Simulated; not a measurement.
# Sr2AuTe2, HSE06: a self-consistent calculation at fixed positions

Program: an electronic-structure code (development build), plane waves with its own PAW datasets. The cell is a known structure type with other elements put in, then strained and with its atoms displaced. It was generated, and needn't be a real material.

## Input

Lengths are in Å, energies in eV and positions fractional. Keys for the starting density, mixing and convergence are left out.

```yaml
crystal:
  lattice:
    - [-0.07564, 4.605799, -0.084285]
    - [4.348422, -0.07564, 0.113922]
    - [1.945354, 2.406418, -7.747063]
  atoms:
    - { symbol: Sr, position: [0.324576, 0.344293, 0.314684] }
    - { symbol: Sr, position: [0.639398, 0.668977, 0.691943] }
    - { symbol: Au, position: [0.011221, 0.000106, 0.005728] }
    - { symbol: Te, position: [0.124724, 0.130995, 0.706067] }
    - { symbol: Te, position: [0.869069, 0.827516, 0.303239] }
kpoints:
  mp_grid: { grid: [3, 3, 1], shift: [0, 0, 0] }
magnetization:
  spin_polarized: false
scf:
  occupations: { method: fermi_dirac }
hamiltonian:
  pseudopotentials: { kind: paw }
  xc: hse06
basis:
  ecutwfc: 420
```

## Result

The hybrid ran on the mesh above. Its free energy and density were then corrected to a 4×4×3 mesh, by adding the change that a PBE run showed between the two meshes.

- Free energy: -34218.6003 eV per cell, -6843.7201 eV per atom (its zero depends on the PAW datasets)
- Valence electrons: 71
- k-points at the start of the run: 5
- Spin: not polarised

Electrons near each atom are the smooth valence density's integral over a sphere (radii in Å: Sr 1.40, Au 1.40, Te 1.40). The spheres may overlap, only waves up to 11 Å⁻¹ are summed, and the values aren't ionic charges.

| Atom | Electrons |
|---|---|
| Sr 1 | 8.09 |
| Sr 2 | 8.09 |
| Au 3 | 18.23 |
| Te 4 | 14.52 |
| Te 5 | 14.54 |

Long-wave Fourier components of the smooth valence density, as its integral over the cell times exp(-iG·r), in electrons:

| h k l | d, Å | Re | Im |
|---|---|---|---|
| 0 0 1 | 7.751 | 2.32 | -0.24 |
| 1 0 1 | 4.454 | 19.3 | -2.42 |
| 1 0 0 | 4.370 | 24.8 | -1.53 |
| 0 1 0 | 4.237 | 21.9 | 2.08 |
| 0 1 1 | 4.128 | 21.4 | 1.38 |
| 0 0 2 | 3.875 | -13.0 | 0.43 |
| 1 0 2 | 3.498 | 2.68 | -0.29 |
| 0 1 -1 | 3.409 | 3.76 | -2.95 |
| 1 0 -1 | 3.378 | 4.48 | 0.04 |
| 0 1 2 | 3.246 | 3.32 | -3.11 |
| 1 -1 0 | 3.211 | 41.7 | -1.52 |
| 1 1 1 | 3.108 | 40.6 | 1.51 |
| 1 -1 1 | 3.033 | -0.38 | -0.58 |
| 1 -1 -1 | 2.904 | 5.41 | -0.70 |

This state isn't known to be the ground state.
